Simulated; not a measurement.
# Ga6La2Pd4, PBE: a self-consistent calculation at fixed positions

Program: an electronic-structure code (development build), plane waves with its own PAW datasets. The cell is a slab in vacuum. It was generated, and needn't be a real material.

## Input

Lengths are in Å, energies in eV and positions fractional. Keys for the starting density, mixing and convergence are left out.

```yaml
crystal:
  lattice:
    - [5.239329, 0.0, 0.0]
    - [-2.684701, 4.563145, 0.0]
    - [0.0, 0.0, 16.418068]
  atoms:
    - { symbol: Ga, position: [0.471622, 0.996852, 0.196151] }
    - { symbol: Ga, position: [0.430857, 0.003052, 0.453876] }
    - { symbol: Ga, position: [0.447142, 0.523691, 0.194705] }
    - { symbol: Ga, position: [0.46606, 0.520658, 0.461445] }
    - { symbol: Ga, position: [0.985252, 0.550555, 0.192904] }
    - { symbol: Ga, position: [0.958158, 0.503993, 0.456149] }
    - { symbol: La, position: [0.004072, 0.002077, 0.061903] }
    - { symbol: La, position: [0.987907, 0.021433, 0.320762] }
    - { symbol: Pd, position: [0.339564, 0.660017, 0.067276] }
    - { symbol: Pd, position: [0.284771, 0.694194, 0.323369] }
    - { symbol: Pd, position: [0.672923, 0.3461, 0.074444] }
    - { symbol: Pd, position: [0.596513, 0.303078, 0.312604] }
kpoints:
  mp_grid: { grid: [4, 4, 1], shift: [0.0, 0.0, 0.0] }
magnetization:
  spin_polarized: false
scf:
  occupations: { method: fermi_dirac }
  lower_state_search: "off"
hamiltonian:
  pseudopotentials: { kind: paw }
  xc: pbe
basis:
  ecutwfc: 420
```

## Result

- Free energy: -63093.2016 eV per cell, -5257.7668 eV per atom (its zero depends on the PAW datasets)
- Energy extrapolated to zero smearing: -63093.0637 eV per cell
- Valence electrons: 172
- k-points at the start of the run: 10
- Spin: not polarised

Electrons near each atom are the smooth valence density's integral over a sphere (radii in Å: Ga 1.40, La 1.40, Pd 1.40). The spheres may overlap, only waves up to 11 Å⁻¹ are summed, and the values aren't ionic charges.

| Atom | Electrons |
|---|---|
| Ga 1 | 12.52 |
| Ga 2 | 12.09 |
| Ga 3 | 12.44 |
| Ga 4 | 11.96 |
| Ga 5 | 12.46 |
| Ga 6 | 12.04 |
| La 7 | 8.24 |
| La 8 | 8.33 |
| Pd 9 | 17.42 |
| Pd 10 | 17.60 |
| Pd 11 | 17.41 |
| Pd 12 | 17.56 |

Long-wave Fourier components of the smooth valence density, as its integral over the cell times exp(-iG·r), in electrons:

| h k l | d, Å | Re | Im |
|---|---|---|---|
| 0 0 1 | 16.418 | -1.42 | -107 |
| 0 0 2 | 8.209 | 3.12 | -4.99 |
| 0 0 3 | 5.473 | -5.52 | -34.4 |
| 1 -1 0 | 4.572 | -37.3 | -9.91 |
| 0 1 0 | 4.563 | -33.8 | 5.93 |
| 1 0 0 | 4.516 | -36.7 | -13.6 |
| 1 -1 1 | 4.404 | -3.43 | 30.5 |
| 1 -1 -1 | 4.404 | 11.4 | -20.0 |
| 0 1 1 | 4.396 | 2.90 | 19.6 |
| 0 1 -1 | 4.396 | -4.20 | -18.8 |
| 1 0 1 | 4.354 | -6.95 | 29.0 |
| 1 0 -1 | 4.354 | 11.4 | -18.2 |
| 0 0 4 | 4.104 | 9.35 | -9.15 |
| 1 -1 2 | 3.994 | 6.62 | 1.60 |

This state isn't known to be the ground state.
